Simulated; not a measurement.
# As2Mg2Na2, PBE: a self-consistent calculation at fixed positions

Program: an electronic-structure code (development build), plane waves with its own PAW datasets. The cell is strained, with displaced atoms. It was generated, and needn't be a real material.

## Input

Lengths are in Å, energies in eV and positions fractional. Keys for the starting density, mixing and convergence are left out.

```yaml
crystal:
  lattice:
    - [4.3729, 0.004948, 0.004339]
    - [0.004948, 4.384811, -0.002197]
    - [0.007005, -0.003546, 7.061546]
  atoms:
    - { symbol: As, position: [0.239839, 0.30546, 0.234021] }
    - { symbol: As, position: [0.750436, 0.75505, 0.80614] }
    - { symbol: Mg, position: [0.761491, 0.236589, 0.999195] }
    - { symbol: Mg, position: [0.230768, 0.769439, 0.022803] }
    - { symbol: Na, position: [0.267472, 0.217719, 0.643102] }
    - { symbol: Na, position: [0.735192, 0.73266, 0.393378] }
kpoints:
  mp_grid: { grid: [4, 4, 3], shift: [0.0, 0.0, 0.5] }
magnetization:
  spin_polarized: false
scf:
  occupations: { method: fermi_dirac }
  lower_state_search: "off"
hamiltonian:
  pseudopotentials: { kind: paw }
  xc: pbe
basis:
  ecutwfc: 420
```

## Result

- Free energy: -16536.2357 eV per cell, -2756.0393 eV per atom (its zero depends on the PAW datasets)
- Energy extrapolated to zero smearing: -16536.2355 eV per cell
- Valence electrons: 68
- k-points at the start of the run: 26
- Spin: not polarised

Electrons near each atom are the smooth valence density's integral over a sphere (radii in Å: As 1.40, Mg 1.40, Na 1.40). The spheres may overlap, only waves up to 11 Å⁻¹ are summed, and the values aren't ionic charges.

| Atom | Electrons |
|---|---|
| As 1 | 14.15 |
| As 2 | 14.21 |
| Mg 3 | 9.09 |
| Mg 4 | 9.10 |
| Na 5 | 8.24 |
| Na 6 | 8.24 |

Long-wave Fourier components of the smooth valence density, as the integral over the cell of the density times exp(-iG·r), in electrons:

| h k l | d, Å | Re | Im |
|---|---|---|---|
| 0 0 1 | 7.061 | 12.8 | -0.73 |
| 0 1 0 | 4.385 | -1.45 | 0.82 |
| 1 0 0 | 4.373 | 0.89 | 0.08 |
| 0 1 -1 | 3.727 | 11.6 | -4.21 |
| 0 1 1 | 3.723 | -9.54 | 7.36 |
| 1 0 1 | 3.721 | -10.8 | 0.74 |
| 1 0 -1 | 3.715 | 16.0 | 2.81 |
| 0 0 2 | 3.531 | -4.63 | 2.96 |
| 1 1 0 | 3.100 | -19.2 | 1.37 |
| 1 -1 0 | 3.093 | 18.8 | 1.66 |
| 1 1 1 | 2.839 | 20.5 | -0.04 |
| 1 1 -1 | 2.838 | 16.4 | 3.79 |
| 1 -1 1 | 2.835 | -13.3 | 3.25 |
| 1 -1 -1 | 2.831 | -23.0 | -0.74 |

This state isn't known to be the ground state.
